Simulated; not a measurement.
# Pb4Br8, revPBE: a self-consistent calculation at fixed positions

Program: an electronic-structure code (development build), plane waves with its own PAW datasets. The cell is a slab in vacuum. It was generated, and needn't be a real material.

## Input

Lengths are in Å, energies in eV and positions fractional. Keys for the starting density, mixing and convergence are left out.

```yaml
crystal:
  lattice:
    - [7.955894, 0.0, 0.0]
    - [-0.116725, 4.789335, 0.0]
    - [0.0, 0.0, 24.7136845]
  atoms:
    - { symbol: Pb, position: [0.250968, 0.230459, 0.34578908] }
    - { symbol: Pb, position: [0.702494, 0.748783, 0.656061] }
    - { symbol: Pb, position: [0.208503, 0.722203, 0.53417308] }
    - { symbol: Pb, position: [0.748362, 0.26195, 0.46993118] }
    - { symbol: Br, position: [0.851959, 0.258073, 0.343939] }
    - { symbol: Br, position: [0.105505, 0.753358, 0.65396968] }
    - { symbol: Br, position: [0.615382, 0.690021, 0.53088465] }
    - { symbol: Br, position: [0.333404, 0.232227, 0.48030559] }
    - { symbol: Br, position: [0.449101, 0.243278, 0.61700779] }
    - { symbol: Br, position: [0.502157, 0.770842, 0.37988567] }
    - { symbol: Br, position: [0.015552, 0.756846, 0.44048526] }
    - { symbol: Br, position: [0.951772, 0.276383, 0.56448429] }
kpoints:
  mp_grid: { grid: [3, 4, 1], shift: [0.0, 0.0, 0.0] }
magnetization:
  spin_polarized: false
scf:
  occupations: { method: fermi_dirac }
  lower_state_search: "off"
hamiltonian:
  pseudopotentials: { kind: paw }
  xc: revpbe
efield:
  axis: 3
  dipole_correction: true
  amplitude: -0.258
basis:
  ecutwfc: 420
```

## Result

- Free energy: -69977.9418 eV per cell, -5831.4951 eV per atom (its zero depends on the PAW datasets)
- Energy extrapolated to zero smearing: -69977.9411 eV per cell
- Valence electrons: 112
- k-points at the start of the run: 7
- Spin: not polarised

Electrons near each atom are the smooth valence density's integral over a sphere (radii in Å: Pb 1.40, Br 1.40). The spheres may overlap, only waves up to 11 Å⁻¹ are summed, and the values aren't ionic charges.

| Atom | Electrons |
|---|---|
| Pb 1 | 11.67 |
| Pb 2 | 11.68 |
| Pb 3 | 11.85 |
| Pb 4 | 11.80 |
| Br 5 | 6.00 |
| Br 6 | 6.02 |
| Br 7 | 6.10 |
| Br 8 | 6.10 |
| Br 9 | 5.99 |
| Br 10 | 5.99 |
| Br 11 | 6.08 |
| Br 12 | 6.09 |

Long-wave Fourier components of the smooth valence density, as the integral over the cell of the density times exp(-iG·r), in electrons:

| h k l | d, Å | Re | Im |
|---|---|---|---|
| 0 0 1 | 24.714 | -87.0 | 1.06 |
| 0 0 2 | 12.357 | 33.0 | -1.81 |
| 0 0 3 | 8.238 | 7.97 | 2.21 |
| 1 0 0 | 7.954 | 0.44 | -0.83 |
| 1 0 1 | 7.571 | -8.77 | -0.47 |
| 1 0 -1 | 7.571 | 7.73 | 2.24 |
| 1 0 2 | 6.688 | 8.00 | 0.53 |
| 1 0 -2 | 6.688 | -5.55 | -1.99 |
| 0 0 4 | 6.178 | -11.4 | -2.34 |
| 1 0 3 | 5.722 | 2.07 | 0.20 |
| 1 0 -3 | 5.722 | -7.68 | -0.28 |
| 0 0 5 | 4.943 | -11.1 | 2.16 |
| 1 0 4 | 4.879 | -13.7 | -0.69 |
| 1 0 -4 | 4.879 | 21.4 | 2.74 |

This state isn't known to be the ground state.
